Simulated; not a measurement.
# SSe3CrSc2, a composed functional: a self-consistent calculation at fixed positions

Program: an electronic-structure code (development build), plane waves with its own PAW datasets. The cell is a crystal's, with a point defect. It was generated, and needn't be a real material.

## Input

Lengths are in Å, energies in eV and positions fractional. Keys for the starting density, mixing and convergence are left out.

```yaml
crystal:
  lattice:
    - [-0.046412, 3.536156, 0.042614]
    - [3.961898, -1.753802, 5.479097]
    - [3.091016, -0.107808, -5.556412]
  atoms:
    - { symbol: S, position: [0.621472, 0.27178, 0.98495] }
    - { symbol: Se, position: [0.380619, 0.748617, 0.036196] }
    - { symbol: Cr, position: [0.998181, 0.993636, 0.004203] }
    - { symbol: Se, position: [0.891111, 0.79564, 0.538198] }
    - { symbol: Se, position: [0.113963, 0.215907, 0.452508] }
    - { symbol: Sc, position: [0.245619, 0.50166, 0.311122] }
    - { symbol: Sc, position: [0.749256, 0.491317, 0.678336] }
kpoints:
  mp_grid: { grid: [5, 3, 3], shift: [0.5, 0.5, 0.5] }
magnetization:
  spin_polarized: false
scf:
  occupations: { method: gaussian, width: 0.152 }
  lower_state_search: "off"
hamiltonian:
  pseudopotentials: { kind: paw }
  xc: { exchange: { b88: 0.33, rpbe: 0.67 }, correlation: lyp }
total_charge: -2
basis:
  ecutwfc: 420
```

## Result

- Free energy: -24985.5866 eV per cell, -3569.3695 eV per atom (its zero depends on the PAW datasets)
- Energy extrapolated to zero smearing: -24985.5348 eV per cell
- Valence electrons: 92
- k-points at the start of the run: 23
- Spin: not polarised

Electrons near each atom are the smooth valence density's integral over a sphere (radii in Å: S 1.32, Se 1.40, Cr 1.40, Sc 1.40). The spheres may overlap, only waves up to 11 Å⁻¹ are summed, and the values aren't ionic charges.

| Atom | Electrons |
|---|---|
| S 1 | 5.52 |
| Se 2 | 15.37 |
| Cr 3 | 13.46 |
| Se 4 | 15.40 |
| Se 5 | 15.49 |
| Sc 6 | 10.07 |
| Sc 7 | 10.04 |

Long-wave Fourier components of the smooth valence density, as its integral over the cell times exp(-iG·r), in electrons:

| h k l | d, Å | Re | Im |
|---|---|---|---|
| 0 1 0 | 6.116 | 0.14 | 9.34 |
| 0 0 1 | 5.745 | -3.91 | -4.13 |
| 0 1 -1 | 5.530 | 15.3 | 9.78 |
| 0 1 1 | 3.506 | 7.20 | 8.92 |
| 1 -1 0 | 3.406 | 18.9 | 6.18 |
| 1 0 0 | 3.385 | 17.4 | -5.97 |
| 0 2 -1 | 3.360 | 13.5 | -2.95 |
| 0 1 -2 | 3.174 | 6.55 | 8.48 |
| 1 0 -1 | 3.133 | 0.87 | -6.41 |
| 0 2 0 | 3.058 | -10.8 | 3.37 |
| 1 -1 1 | 3.045 | 0.85 | 6.35 |
| 0 0 2 | 2.873 | 31.2 | -4.18 |
| 1 -1 -1 | 2.826 | -31.8 | 4.72 |
| 0 2 -2 | 2.765 | -31.5 | 0.50 |

This state isn't known to be the ground state.
